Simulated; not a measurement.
# CoO3Ba, PBE +U: a self-consistent calculation at fixed positions

Program: an electronic-structure code (development build), plane waves with its own PAW datasets. The cell is a known structure type with other elements put in, at an estimated volume. It was generated, and needn't be a real material.

## Input

Lengths are in Å, energies in eV and positions fractional. Keys for the starting density, mixing and convergence are left out.

```yaml
crystal:
  lattice:
    - [3.81215856, 0.0, 0.0]
    - [0.0, 3.81215856, 0.0]
    - [0.0, 0.0, 3.81215856]
  symmetry: { detect: false, time_reversal: true }
  atoms:
    - { symbol: Co, position: [0.0, 0.0, 0.0], spin: 5.0 }
    - { symbol: O, position: [0.5, 0.0, 0.0] }
    - { symbol: O, position: [0.0, 0.5, 0.0] }
    - { symbol: O, position: [0.0, 0.0, 0.5] }
    - { symbol: Ba, position: [0.5, 0.5, 0.5] }
kpoints:
  mp_grid: { grid: [5, 5, 5], shift: [0.5, 0.5, 0.5] }
magnetization:
  spin_polarized: true
scf:
  occupations: { method: fermi_dirac, width: 0.018 }
hamiltonian:
  pseudopotentials: { kind: paw }
  xc: pbe
  hubbard:
    projectors: all-electron-ortho-atomic
    sites: [{ species: Co, l: d, u_eff: 5.42 }]
basis:
  ecutwfc: 420
```

## Result

- Free energy: -12774.9231 eV per cell, -2554.9846 eV per atom (its zero depends on the PAW datasets)
- Energy extrapolated to zero smearing: -12774.9216 eV per cell
- Valence electrons: 45
- k-points at the start of the run: 63
- Spin: collinear
- Total spin moment of the cell: about 2.4 μB

Electrons near each atom are the smooth valence density's integral over a sphere (radii in Å: Co 1.39, O 0.95, Ba 1.40). The spheres may overlap, only waves up to 11 Å⁻¹ are summed, and the values aren't ionic charges. The spin moments are the program's own, from other spheres that don't overlap.

| Atom | Electrons | Spin moment, μB |
|---|---|---|
| Co 1 | 17.75 | 2.11 |
| O 2 | 5.67 | 0.04 |
| O 3 | 5.67 | 0.04 |
| O 4 | 5.67 | 0.04 |
| Ba 5 | 7.56 | 0.03 |

Eigenvalues of the Hubbard occupation matrices (spin up; spin down):

- Co 1 3d: 0.83 0.84 1.00 1.00 1.00; 0.14 0.24 0.24 0.92 0.92

Long-wave Fourier components of the smooth valence density, as the integral over the cell of the density times exp(-iG·r), in electrons:

| h k l | d, Å | Re | Im |
|---|---|---|---|
| 0 0 1 | 3.812 | 13.7 | 0.00 |
| 0 1 0 | 3.812 | 13.7 | 0.00 |
| 1 0 0 | 3.812 | 13.7 | 0.00 |
| 0 1 1 | 2.696 | 10.3 | 0.00 |
| 0 1 -1 | 2.696 | 10.3 | 0.00 |
| 1 0 1 | 2.696 | 10.3 | 0.00 |
| 1 0 -1 | 2.696 | 10.3 | 0.00 |
| 1 1 0 | 2.696 | 10.3 | 0.00 |
| 1 -1 0 | 2.696 | 10.3 | 0.00 |
| 1 1 1 | 2.201 | -1.48 | 0.00 |
| 1 1 -1 | 2.201 | -1.48 | 0.00 |
| 1 -1 1 | 2.201 | -1.48 | 0.00 |
| 1 -1 -1 | 2.201 | -1.39 | 0.00 |
| 0 0 2 | 1.906 | 18.2 | 0.00 |

This state isn't known to be the ground state.
